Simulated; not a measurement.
# Ti4C4O12, PBE +U: a self-consistent calculation at fixed positions

Program: an electronic-structure code (development build), plane waves with its own PAW datasets. The cell is a known structure type with other elements put in, at an estimated volume. It was generated, and needn't be a real material.

## Input

Lengths are in Å, energies in eV and positions fractional. Keys for the starting density, mixing and convergence are left out.

```yaml
crystal:
  lattice:
    - [4.44667238, 7.70185625, 0.0]
    - [-2.22333619, 3.85092812, 0.0]
    - [0.0, -2.56728508, 4.25436079]
  atoms:
    - { symbol: Ti, position: [0.0, 0.0, 0.0] }
    - { symbol: Ti, position: [0.5, 0.0, 0.0] }
    - { symbol: Ti, position: [0.25, 0.5, 0.5] }
    - { symbol: Ti, position: [0.75, 0.5, 0.5] }
    - { symbol: C, position: [0.125, 0.25, 0.75] }
    - { symbol: C, position: [0.625, 0.25, 0.75] }
    - { symbol: C, position: [0.375, 0.75, 0.25] }
    - { symbol: C, position: [0.875, 0.75, 0.25] }
    - { symbol: O, position: [0.2698, 0.9604, 0.75] }
    - { symbol: O, position: [0.7698, 0.9604, 0.75] }
    - { symbol: O, position: [0.125, 0.5396, 0.75] }
    - { symbol: O, position: [0.625, 0.5396, 0.75] }
    - { symbol: O, position: [0.4802, 0.25, 0.75] }
    - { symbol: O, position: [0.9802, 0.25, 0.75] }
    - { symbol: O, position: [0.2302, 0.0396, 0.25] }
    - { symbol: O, position: [0.7302, 0.0396, 0.25] }
    - { symbol: O, position: [0.375, 0.4604, 0.25] }
    - { symbol: O, position: [0.875, 0.4604, 0.25] }
    - { symbol: O, position: [0.0198, 0.75, 0.25] }
    - { symbol: O, position: [0.5198, 0.75, 0.25] }
kpoints:
  mp_grid: { grid: [3, 5, 4], shift: [0.5, 0.5, 0.5] }
magnetization:
  spin_polarized: true
scf:
  occupations: { method: fermi_dirac, width: 0.0163 }
hamiltonian:
  pseudopotentials: { kind: paw }
  xc: pbe
  hubbard:
    projectors: all-electron-ortho-atomic
    sites: [{ species: Ti, l: d, u: 2.89, j: 0.76 }]
basis:
  ecutwfc: 420
```

## Result

- Free energy: -17798.8813 eV per cell, -889.9441 eV per atom (its zero depends on the PAW datasets)
- Energy extrapolated to zero smearing: -17798.8800 eV per cell
- Valence electrons: 136
- k-points at the start of the run: 30 (the crystal's symmetry wasn't imposed)
- Spin: collinear
- Total spin moment of the cell: about 0.0 μB

Electrons near each atom are the smooth valence density's integral over a sphere (radii in Å: Ti 1.40, C 1.06, O 0.95). The spheres may overlap, only waves up to 11 Å⁻¹ are summed, and the values aren't ionic charges. The spin moments are the program's own, from other spheres that don't overlap.

| Atom | Electrons | Spin moment, μB |
|---|---|---|
| Ti 1 | 12.70 | -0.88 |
| Ti 2 | 12.70 | 0.88 |
| Ti 3 | 12.71 | -0.89 |
| Ti 4 | 12.71 | 0.89 |
| C 5 | 6.05 | -0.06 |
| C 6 | 6.05 | 0.06 |
| C 7 | 6.05 | 0.01 |
| C 8 | 6.05 | -0.01 |
| O 9 | 6.16 | -0.01 |
| O 10 | 6.16 | 0.01 |
| O 11 | 6.16 | 0.01 |
| O 12 | 6.16 | -0.01 |
| O 13 | 6.16 | 0.01 |
| O 14 | 6.16 | -0.01 |
| O 15 | 6.16 | 0.02 |
| O 16 | 6.16 | -0.02 |
| O 17 | 6.16 | 0.00 |
| O 18 | 6.16 | 0.00 |
| O 19 | 6.16 | 0.02 |
| O 20 | 6.16 | -0.02 |

Long-wave Fourier components of the smooth valence density, as its integral over the cell times exp(-iG·r), in electrons:

| h k l | d, Å | Re | Im |
|---|---|---|---|
| 2 1 -1 | 3.687 | -0.05 | 0.00 |
| 2 0 -1 | 3.297 | 13.1 | 0.00 |
| 0 1 -1 | 3.297 | 13.0 | 0.00 |
| 2 1 0 | 3.297 | 13.1 | 0.00 |
| 2 0 1 | 2.457 | 39.1 | 0.00 |
| 0 1 1 | 2.457 | 39.3 | 0.00 |
| 2 1 -2 | 2.457 | 39.2 | 0.00 |
| 2 -1 0 | 2.223 | 8.52 | -0.01 |
| 4 1 -1 | 2.223 | 8.53 | 0.01 |
| 2 2 -1 | 2.223 | 8.59 | 0.00 |
| 0 1 -2 | 2.128 | -0.08 | 0.01 |
| 2 1 1 | 2.128 | 0.05 | -0.01 |
| 0 0 2 | 2.127 | -23.2 | 0.00 |
| 2 -1 1 | 1.970 | -29.3 | -0.01 |

This state isn't known to be the ground state.
